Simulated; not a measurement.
# Pd2Nb2O7C, r2SCAN: a self-consistent calculation at fixed positions

Program: an electronic-structure code (development build), plane waves with its own PAW datasets. The cell is a crystal's, with a point defect. It was generated, and needn't be a real material.

## Input

Lengths are in Å, energies in eV and positions fractional. Keys for the starting density, mixing and convergence are left out.

```yaml
crystal:
  lattice:
    - [-0.022261, 3.911524, -0.081815]
    - [6.085831, -1.991772, 0.033858]
    - [1.979558, 0.123769, -6.657972]
  atoms:
    - { symbol: Pd, position: [0.183991, 0.394234, 0.198159] }
    - { symbol: Pd, position: [0.789035, 0.602256, 0.809424] }
    - { symbol: Nb, position: [0.092083, 0.2016, 0.765951] }
    - { symbol: Nb, position: [0.907712, 0.787445, 0.23029] }
    - { symbol: O, position: [0.259119, 0.516717, 0.867097] }
    - { symbol: O, position: [0.740691, 0.478874, 0.15798] }
    - { symbol: O, position: [0.356903, 0.718833, 0.211082] }
    - { symbol: O, position: [0.622946, 0.270659, 0.790574] }
    - { symbol: O, position: [0.055947, 0.115881, 0.134877] }
    - { symbol: O, position: [0.934273, 0.881691, 0.861137] }
    - { symbol: O, position: [0.144024, 0.272235, 0.490392] }
    - { symbol: C, position: [0.840787, 0.720926, 0.518248] }
kpoints:
  mp_grid: { grid: [5, 3, 3], shift: [0.5, 0.5, 0.0] }
magnetization:
  spin_polarized: false
scf:
  occupations: { method: fermi_dirac }
  lower_state_search: "off"
hamiltonian:
  pseudopotentials: { kind: paw }
  xc: r2scan
basis:
  ecutwfc: 500
```

## Result

- Free energy: -27325.9978 eV per cell, -2277.1665 eV per atom (its zero depends on the PAW datasets)
- Energy extrapolated to zero smearing: -27325.8986 eV per cell
- Valence electrons: 108
- k-points at the start of the run: 23
- Spin: not polarised

Electrons near each atom are the smooth valence density's integral over a sphere (radii in Å: Pd 1.40, Nb 1.40, O 0.95, C 1.06). The spheres may overlap, only waves up to 11 Å⁻¹ are summed, and the values aren't ionic charges.

| Atom | Electrons |
|---|---|
| Pd 1 | 17.93 |
| Pd 2 | 18.00 |
| Nb 3 | 11.94 |
| Nb 4 | 12.00 |
| O 5 | 5.69 |
| O 6 | 5.74 |
| O 7 | 5.80 |
| O 8 | 5.79 |
| O 9 | 5.81 |
| O 10 | 5.85 |
| O 11 | 5.73 |
| C 12 | 3.69 |

Long-wave Fourier components of the smooth valence density, as its integral over the cell times exp(-iG·r), in electrons:

| h k l | d, Å | Re | Im |
|---|---|---|---|
| 0 0 1 | 6.651 | 21.3 | -0.78 |
| 0 1 0 | 5.820 | -25.3 | -2.26 |
| 0 1 1 | 5.176 | -3.16 | 4.04 |
| 0 1 -1 | 3.865 | -10.7 | 1.17 |
| 1 -1 0 | 3.731 | 28.5 | 1.73 |
| 1 0 0 | 3.680 | 28.4 | -0.82 |
| 1 0 1 | 3.413 | -12.9 | -0.60 |
| 1 -1 -1 | 3.330 | -12.1 | -3.71 |
| 0 1 2 | 3.327 | 4.33 | -2.78 |
| 0 0 2 | 3.326 | -37.8 | 1.02 |
| 1 -1 1 | 3.184 | 17.2 | 0.85 |
| 1 0 -1 | 3.057 | 18.8 | 4.08 |
| 0 2 1 | 3.000 | 30.8 | -0.79 |
| 0 2 0 | 2.910 | -10.5 | -0.56 |

This state isn't known to be the ground state.
